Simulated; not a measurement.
# Cd2P2S6, a composed functional: a self-consistent calculation at fixed positions

Program: an electronic-structure code (development build), plane waves with its own PAW datasets. The cell is strained, with displaced atoms. It was generated, and needn't be a real material.

## Input

Lengths are in Å, energies in eV and positions fractional. Keys for the starting density, mixing and convergence are left out.

```yaml
crystal:
  lattice:
    - [3.155111, 5.237165, 0.139647]
    - [-2.951887, 5.119834, 0.131326]
    - [-3.010943, 1.830798, 6.236479]
  atoms:
    - { symbol: Cd, position: [0.321845, 0.339289, 0.017451] }
    - { symbol: Cd, position: [0.710196, 0.622732, 0.021452] }
    - { symbol: P, position: [0.033367, 0.945348, 0.148166] }
    - { symbol: P, position: [0.936413, 0.103408, 0.832333] }
    - { symbol: S, position: [0.754007, 0.173871, 0.242724] }
    - { symbol: S, position: [0.100395, 0.492672, 0.247376] }
    - { symbol: S, position: [0.403875, 0.825825, 0.266026] }
    - { symbol: S, position: [0.262633, 0.813759, 0.774527] }
    - { symbol: S, position: [0.908558, 0.501477, 0.744345] }
    - { symbol: S, position: [0.61507, 0.192322, 0.729055] }
kpoints:
  mp_grid: { grid: [2, 3, 2], shift: [0, 0, 0] }
magnetization:
  spin_polarized: false
scf:
  occupations: { method: fermi_dirac }
hamiltonian:
  pseudopotentials: { kind: paw }
  xc:
    exchange: pbe
    correlation: pbe
    exx: { coeff: 0.131, omega: 0.196 }
basis:
  ecutwfc: 420
```

## Result

The hybrid ran on the mesh above. Its free energy and density were then corrected to a 4×4×3 mesh, by adding the change that a PBE run showed between the two meshes.

- Free energy: -23439.3720 eV per cell, -2343.9372 eV per atom (its zero depends on the PAW datasets)
- Valence electrons: 86
- k-points at the start of the run: 8
- Spin: not polarised

Electrons near each atom are the smooth valence density's integral over a sphere (radii in Å: Cd 1.40, P 1.39, S 1.32). The spheres may overlap, only waves up to 11 Å⁻¹ are summed, and the values aren't ionic charges.

| Atom | Electrons |
|---|---|
| Cd 1 | 19.01 |
| Cd 2 | 18.98 |
| P 3 | 5.64 |
| P 4 | 6.03 |
| S 5 | 5.74 |
| S 6 | 5.47 |
| S 7 | 5.43 |
| S 8 | 5.51 |
| S 9 | 5.51 |
| S 10 | 5.67 |

Long-wave Fourier components of the smooth valence density, as its integral over the cell times exp(-iG·r), in electrons:

| h k l | d, Å | Re | Im |
|---|---|---|---|
| 0 0 1 | 6.189 | 39.4 | -4.11 |
| 1 0 0 | 5.178 | -5.08 | 1.97 |
| 0 1 1 | 5.013 | -15.4 | -0.67 |
| 1 1 0 | 4.915 | -8.39 | -1.02 |
| 1 1 1 | 4.621 | -12.0 | 2.49 |
| 1 0 -1 | 4.578 | -4.73 | -0.79 |
| 0 1 0 | 4.469 | -16.6 | -3.45 |
| 1 0 1 | 3.555 | -9.14 | 1.87 |
| 0 1 2 | 3.498 | -18.6 | 3.10 |
| 1 1 -1 | 3.367 | -12.5 | -2.99 |
| 0 0 2 | 3.095 | 9.26 | -6.71 |
| 1 1 2 | 3.094 | -14.8 | 3.96 |
| 2 1 0 | 3.052 | 21.2 | -0.95 |
| 1 -1 -1 | 3.052 | 21.3 | -1.44 |

This state isn't known to be the ground state.
